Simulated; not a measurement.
# S2Zr2As2, r2SCAN: a self-consistent calculation at fixed positions

Program: an electronic-structure code (development build), plane waves with its own PAW datasets. The cell is a known structure type with other elements put in, at an estimated volume. It was generated, and needn't be a real material.

## Input

Lengths are in Å, energies in eV and positions fractional. Keys for the starting density, mixing and convergence are left out.

```yaml
crystal:
  lattice:
    - [4.089828, 0.0, 0.0]
    - [-2.044914, 3.541901, 0.0]
    - [-2.044914, 1.180634, 8.447677]
  atoms:
    - { symbol: S, position: [0.3911, 0.6089, 0.1733] }
    - { symbol: S, position: [0.6089, 0.3911, 0.8267] }
    - { symbol: Zr, position: [0.5, 0.5, 0.5] }
    - { symbol: As, position: [0.1673, 0.8327, 0.5019] }
    - { symbol: As, position: [0.8327, 0.1673, 0.4981] }
    - { symbol: Zr, position: [0.0, 0.0, 0.0] }
kpoints:
  mp_grid: { grid: [5, 5, 2], shift: [0.5, 0.5, 0.0] }
magnetization:
  spin_polarized: false
scf:
  occupations: { method: fermi_dirac }
  lower_state_search: "off"
hamiltonian:
  pseudopotentials: { kind: paw }
  xc: r2scan
basis:
  ecutwfc: 500
```

## Result

- Free energy: -19930.6794 eV per cell, -3321.7799 eV per atom (its zero depends on the PAW datasets)
- Energy extrapolated to zero smearing: -19930.6174 eV per cell
- Valence electrons: 66
- k-points at the start of the run: 18
- Spin: not polarised

Electrons near each atom are the smooth valence density's integral over a sphere (radii in Å: S 1.32, Zr 1.40, As 1.40). The spheres may overlap, only waves up to 11 Å⁻¹ are summed, and the values aren't ionic charges.

| Atom | Electrons |
|---|---|
| S 1 | 5.35 |
| S 2 | 5.35 |
| Zr 3 | 11.15 |
| As 4 | 15.12 |
| As 5 | 15.12 |
| Zr 6 | 9.65 |

Long-wave Fourier components of the smooth valence density, as its integral over the cell times exp(-iG·r), in electrons:

| h k l | d, Å | Re | Im |
|---|---|---|---|
| 0 0 1 | 8.448 | -23.4 | 0.00 |
| 0 0 2 | 4.224 | 35.7 | 0.00 |
| 0 1 0 | 3.508 | 5.62 | 0.00 |
| 1 0 0 | 3.508 | 5.62 | 0.00 |
| 1 -1 -1 | 3.508 | 5.62 | 0.00 |
| 0 1 1 | 3.411 | 3.63 | 0.00 |
| 1 0 -1 | 3.411 | 3.63 | 0.00 |
| 1 -1 0 | 3.411 | 3.61 | 0.00 |
| 0 1 -1 | 3.092 | -2.93 | 0.00 |
| 1 0 1 | 3.092 | -2.93 | 0.00 |
| 1 -1 -2 | 3.092 | -2.95 | 0.00 |
| 0 1 2 | 2.903 | 14.8 | 0.00 |
| 1 0 -2 | 2.903 | 14.8 | 0.00 |
| 1 -1 1 | 2.903 | 14.8 | 0.00 |

This state isn't known to be the ground state.
